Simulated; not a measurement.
# Se2Cs4Cl12, PBE: a self-consistent calculation at fixed positions

Program: an electronic-structure code (development build), plane waves with its own PAW datasets. The cell is strained, with displaced atoms. It was generated, and needn't be a real material.

## Input

Lengths are in Å, energies in eV and positions fractional. Keys for the starting density, mixing and convergence are left out.

```yaml
crystal:
  lattice:
    - [-5.038122, 0.028474, 5.110555]
    - [5.00669, -0.045122, 5.079123]
    - [-0.073596, 10.147153, -0.016648]
  atoms:
    - { symbol: Se, position: [0.009306, 0.01041, 0.976039] }
    - { symbol: Se, position: [0.486759, 0.527059, 0.489794] }
    - { symbol: Cs, position: [0.987694, 0.507213, 0.261037] }
    - { symbol: Cs, position: [0.474214, 0.012694, 0.741256] }
    - { symbol: Cs, position: [0.984759, 0.517842, 0.744406] }
    - { symbol: Cs, position: [0.489792, 0.014683, 0.244568] }
    - { symbol: Cl, position: [0.267809, 0.744025, 0.489849] }
    - { symbol: Cl, position: [0.762205, 0.260071, 0.978051] }
    - { symbol: Cl, position: [0.971673, 0.99012, 0.271093] }
    - { symbol: Cl, position: [0.489863, 0.484071, 0.748239] }
    - { symbol: Cl, position: [0.237019, 0.764926, 0.003272] }
    - { symbol: Cl, position: [0.727239, 0.301612, 0.510056] }
    - { symbol: Cl, position: [0.000717, 0.01502, 0.759641] }
    - { symbol: Cl, position: [0.490896, 0.505407, 0.281666] }
    - { symbol: Cl, position: [0.249754, 0.238461, 0.997501] }
    - { symbol: Cl, position: [0.723322, 0.736357, 0.495149] }
    - { symbol: Cl, position: [0.254559, 0.29833, 0.48911] }
    - { symbol: Cl, position: [0.751937, 0.737933, 0.981615] }
kpoints:
  mp_grid: { grid: [3, 3, 2], shift: [0.0, 0.5, 0.5] }
magnetization:
  spin_polarized: false
scf:
  occupations: { method: cold, width: 0.1648 }
  lower_state_search: "off"
hamiltonian:
  pseudopotentials: { kind: paw }
  xc: pbe
basis:
  ecutwfc: 420
```

## Result

- Free energy: -46593.8694 eV per cell, -2588.5483 eV per atom (its zero depends on the PAW datasets)
- Energy extrapolated to zero smearing: -46593.8694 eV per cell
- Valence electrons: 152
- k-points at the start of the run: 9
- Spin: not polarised

Electrons near each atom are the smooth valence density's integral over a sphere (radii in Å: Se 1.40, Cs 1.40, Cl 1.28). The spheres may overlap, only waves up to 11 Å⁻¹ are summed, and the values aren't ionic charges.

| Atom | Electrons |
|---|---|
| Se 1 | 14.77 |
| Se 2 | 15.35 |
| Cs 3 | 6.70 |
| Cs 4 | 6.70 |
| Cs 5 | 6.71 |
| Cs 6 | 6.70 |
| Cl 7 | 6.30 |
| Cl 8 | 6.15 |
| Cl 9 | 6.14 |
| Cl 10 | 6.18 |
| Cl 11 | 6.17 |
| Cl 12 | 6.24 |
| Cl 13 | 6.23 |
| Cl 14 | 6.33 |
| Cl 15 | 6.16 |
| Cl 16 | 6.25 |
| Cl 17 | 6.24 |
| Cl 18 | 6.12 |

Long-wave Fourier components of the smooth valence density, as the integral over the cell of the density times exp(-iG·r), in electrons:

| h k l | d, Å | Re | Im |
|---|---|---|---|
| 0 0 1 | 10.146 | -3.07 | 2.44 |
| 1 0 0 | 7.176 | -1.73 | -2.05 |
| 0 1 0 | 7.131 | -4.33 | 1.34 |
| 1 0 1 | 5.881 | 30.8 | 3.07 |
| 0 1 -1 | 5.869 | 31.0 | -6.18 |
| 1 0 -1 | 5.836 | 32.3 | -2.37 |
| 0 1 1 | 5.800 | 35.6 | -1.37 |
| 1 1 0 | 5.095 | 25.3 | -3.99 |
| 0 0 2 | 5.073 | 24.9 | 13.1 |
| 1 -1 0 | 5.022 | 25.8 | -0.82 |
| 1 1 -1 | 4.559 | -3.15 | -2.89 |
| 1 1 1 | 4.547 | 0.37 | 0.43 |
| 1 -1 1 | 4.527 | 1.33 | -4.07 |
| 1 -1 -1 | 4.475 | -3.08 | -6.05 |

This state isn't known to be the ground state.
